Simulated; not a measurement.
# Sb4O2F2Cl2, r2SCAN: a self-consistent calculation at fixed positions

Program: an electronic-structure code (development build), plane waves with its own PAW datasets. The cell is a known structure type with other elements put in, at an estimated volume. It was generated, and needn't be a real material.

## Input

Lengths are in Å, energies in eV and positions fractional. Keys for the starting density, mixing and convergence are left out.

```yaml
crystal:
  lattice:
    - [-5.581384, 0.0, 0.0]
    - [0.0, -5.586066, 0.0]
    - [0.0, 2.793033, 6.116298]
  atoms:
    - { symbol: Sb, position: [0.77954, 0.89651, 0.29302] }
    - { symbol: Sb, position: [0.22046, 0.39651, 0.29302] }
    - { symbol: Sb, position: [0.77954, 0.60349, 0.70698] }
    - { symbol: Sb, position: [0.22046, 0.10349, 0.70698] }
    - { symbol: O, position: [0.0, 0.25, 0.5] }
    - { symbol: O, position: [0.0, 0.75, 0.5] }
    - { symbol: F, position: [0.5, 0.25, 0.5] }
    - { symbol: F, position: [0.5, 0.75, 0.5] }
    - { symbol: Cl, position: [0.7773, 0.25, 0.0] }
    - { symbol: Cl, position: [0.2227, 0.75, 0.0] }
kpoints:
  mp_grid: { grid: [3, 4, 3], shift: [0.5, 0.0, 0.5] }
magnetization:
  spin_polarized: false
scf:
  occupations: { method: gaussian, width: 0.0892 }
  lower_state_search: "off"
hamiltonian:
  pseudopotentials: { kind: paw }
  xc: r2scan
basis:
  ecutwfc: 500
```

## Result

- Free energy: -30917.1753 eV per cell, -3091.7175 eV per atom (its zero depends on the PAW datasets)
- Energy extrapolated to zero smearing: -30917.1718 eV per cell
- Valence electrons: 100
- k-points at the start of the run: 14
- Spin: not polarised

Electrons near each atom are the smooth valence density's integral over a sphere (radii in Å: Sb 1.40, O 0.95, F 0.96, Cl 1.28). The spheres may overlap, only waves up to 11 Å⁻¹ are summed, and the values aren't ionic charges.

| Atom | Electrons |
|---|---|
| Sb 1 | 12.81 |
| Sb 2 | 12.81 |
| Sb 3 | 12.81 |
| Sb 4 | 12.81 |
| O 5 | 5.66 |
| O 6 | 5.66 |
| F 7 | 6.70 |
| F 8 | 6.70 |
| Cl 9 | 6.16 |
| Cl 10 | 6.16 |

Long-wave Fourier components of the smooth valence density, as its integral over the cell times exp(-iG·r), in electrons:

| h k l | d, Å | Re | Im |
|---|---|---|---|
| 0 0 1 | 6.116 | -25.9 | 0.00 |
| 1 0 0 | 5.581 | 9.01 | 0.00 |
| 1 0 1 | 4.123 | 1.59 | 0.00 |
| 1 0 -1 | 4.123 | 1.59 | 0.00 |
| 1 1 0 | 3.757 | -15.6 | 0.00 |
| 1 1 -1 | 3.757 | -15.6 | 0.00 |
| 1 -1 0 | 3.757 | 15.6 | 0.00 |
| 1 -1 1 | 3.757 | 15.6 | 0.00 |
| 0 0 2 | 3.058 | -3.35 | 0.00 |
| 1 1 1 | 2.837 | 36.8 | 0.00 |
| 1 1 -2 | 2.837 | 36.8 | 0.00 |
| 1 -1 2 | 2.837 | -36.8 | 0.00 |
| 1 -1 -1 | 2.837 | -36.8 | 0.00 |
| 0 2 -1 | 2.793 | -20.4 | 0.00 |

This state isn't known to be the ground state.
